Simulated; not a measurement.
# YKS2, PBE: a self-consistent calculation at fixed positions

Program: an electronic-structure code (development build), plane waves with its own PAW datasets. The cell is a slab in vacuum. It was generated, and needn't be a real material.

## Input

Lengths are in Å, energies in eV and positions fractional. Keys for the starting density, mixing and convergence are left out.

```yaml
crystal:
  lattice:
    - [4.173853, 0.0, 0.0]
    - [-2.028809, -3.599661, 0.0]
    - [0.0, 0.0, 22.8648434]
  atoms:
    - { symbol: "Y", position: [0.612206, 0.36527, 0.44989884] }
    - { symbol: K, position: [0.269908, 0.640177, 0.61096369] }
    - { symbol: S, position: [0.927899, 0.986491, 0.51398342] }
    - { symbol: S, position: [0.264677, 0.692257, 0.38903631] }
kpoints:
  mp_grid: { grid: [5, 5, 1], shift: [0.5, 0.5, 0.0] }
magnetization:
  spin_polarized: false
scf:
  occupations: { method: fermi_dirac }
hamiltonian:
  pseudopotentials: { kind: paw }
  xc: pbe
basis:
  ecutwfc: 420
efield:
  axis: 3
  dipole_correction: true
```

## Result

- Free energy: -7196.2969 eV per cell, -1799.0742 eV per atom (its zero depends on the PAW datasets)
- Energy extrapolated to zero smearing: -7196.2585 eV per cell
- Valence electrons: 32
- k-points at the start of the run: 13
- Spin: not polarised

Electrons near each atom are the smooth valence density's integral over a sphere (radii in Å: Y 1.40, K 1.40, S 1.32). The spheres may overlap, only waves up to 11 Å⁻¹ are summed, and the values aren't ionic charges.

| Atom | Electrons |
|---|---|
| Y 1 | 8.78 |
| K 2 | 7.82 |
| S 3 | 5.34 |
| S 4 | 5.25 |

Long-wave Fourier components of the smooth valence density, as its integral over the cell times exp(-iG·r), in electrons:

| h k l | d, Å | Re | Im |
|---|---|---|---|
| 0 0 1 | 22.865 | -27.5 | -1.03 |
| 0 0 2 | 11.432 | 16.5 | 2.38 |
| 0 0 3 | 7.622 | -4.23 | -3.95 |
| 0 0 4 | 5.716 | -4.11 | 5.38 |
| 0 0 5 | 4.573 | 6.43 | -6.34 |
| 0 0 6 | 3.811 | -3.92 | 6.39 |
| 1 0 0 | 3.636 | -2.60 | -3.68 |
| 0 1 0 | 3.600 | -5.53 | 3.41 |
| 1 0 1 | 3.591 | 4.75 | 3.21 |
| 1 0 -1 | 3.591 | -0.47 | 0.22 |
| 1 -1 0 | 3.586 | -3.68 | 0.82 |
| 0 1 1 | 3.556 | 1.90 | -1.82 |
| 0 1 -1 | 3.556 | 6.46 | -1.81 |
| 1 -1 1 | 3.542 | -1.70 | -0.11 |

This state isn't known to be the ground state.
